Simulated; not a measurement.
# Hf6Sb2Fe, a composed functional: a self-consistent calculation at fixed positions

Program: an electronic-structure code (development build), plane waves with its own PAW datasets. The cell is a slab in vacuum. It was generated, and needn't be a real material.

## Input

Lengths are in Å, energies in eV and positions fractional. Keys for the starting density, mixing and convergence are left out.

```yaml
crystal:
  lattice:
    - [7.696891, 0.0, 0.0]
    - [0.00214, -3.996263, 0.0]
    - [0.0, 0.0, 22.49324599]
  atoms:
    - { symbol: Hf, position: [0.356024, 0.036472, 0.42991614] }
    - { symbol: Hf, position: [0.042165, 0.954361, 0.51077907] }
    - { symbol: Hf, position: [0.372776, 0.973146, 0.57303552] }
    - { symbol: Sb, position: [0.763503, 0.059492, 0.60319396] }
    - { symbol: Sb, position: [0.74358, 0.995282, 0.40461799] }
    - { symbol: Hf, position: [0.052523, 0.535586, 0.62210879] }
    - { symbol: Hf, position: [0.648376, 0.527835, 0.50261972] }
    - { symbol: Hf, position: [0.052759, 0.441845, 0.37789121] }
    - { symbol: Fe, position: [0.212951, 0.467682, 0.49927185] }
kpoints:
  mp_grid: { grid: [3, 5, 1], shift: [0.0, 0.0, 0.0] }
magnetization:
  spin_polarized: false
scf:
  occupations: { method: cold, width: 0.0254 }
  lower_state_search: "off"
hamiltonian:
  pseudopotentials: { kind: paw }
  xc:
    exchange: { pbe: { weight: 1.0, kappa: 1.187, mu: 0.1408 } }
    correlation: pbesol
efield:
  axis: 3
  dipole_correction: true
basis:
  ecutwfc: 420
```

## Result

- Free energy: -111067.5208 eV per cell, -12340.8356 eV per atom (its zero depends on the PAW datasets)
- Energy extrapolated to zero smearing: -111067.5209 eV per cell
- Valence electrons: 202
- k-points at the start of the run: 8
- Spin: not polarised

Electrons near each atom are the smooth valence density's integral over a sphere (radii in Å: Hf 1.40, Sb 1.40, Fe 1.40). The spheres may overlap, only waves up to 11 Å⁻¹ are summed, and the values aren't ionic charges.

| Atom | Electrons |
|---|---|
| Hf 1 | 23.85 |
| Hf 2 | 24.18 |
| Hf 3 | 23.81 |
| Sb 4 | 13.21 |
| Sb 5 | 13.17 |
| Hf 6 | 23.74 |
| Hf 7 | 23.73 |
| Hf 8 | 23.65 |
| Fe 9 | 16.04 |

Long-wave Fourier components of the smooth valence density, as its integral over the cell times exp(-iG·r), in electrons:

| h k l | d, Å | Re | Im |
|---|---|---|---|
| 0 0 1 | 22.493 | -175 | 3.12 |
| 0 0 2 | 11.247 | 108 | -5.09 |
| 1 0 0 | 7.697 | 26.8 | -26.4 |
| 0 0 3 | 7.498 | -33.4 | 5.53 |
| 1 0 1 | 7.282 | -17.9 | 24.7 |
| 1 0 -1 | 7.282 | -16.0 | 22.2 |
| 1 0 2 | 6.352 | -4.06 | -18.3 |
| 1 0 -2 | 6.352 | -6.46 | -13.6 |
| 0 0 4 | 5.623 | -16.4 | -4.98 |
| 1 0 3 | 5.371 | 23.0 | 10.2 |
| 1 0 -3 | 5.371 | 24.3 | 3.73 |
| 1 0 4 | 4.541 | -24.4 | -3.36 |
| 1 0 -4 | 4.541 | -23.9 | 4.74 |
| 0 0 5 | 4.499 | 27.4 | 4.48 |

This state isn't known to be the ground state.
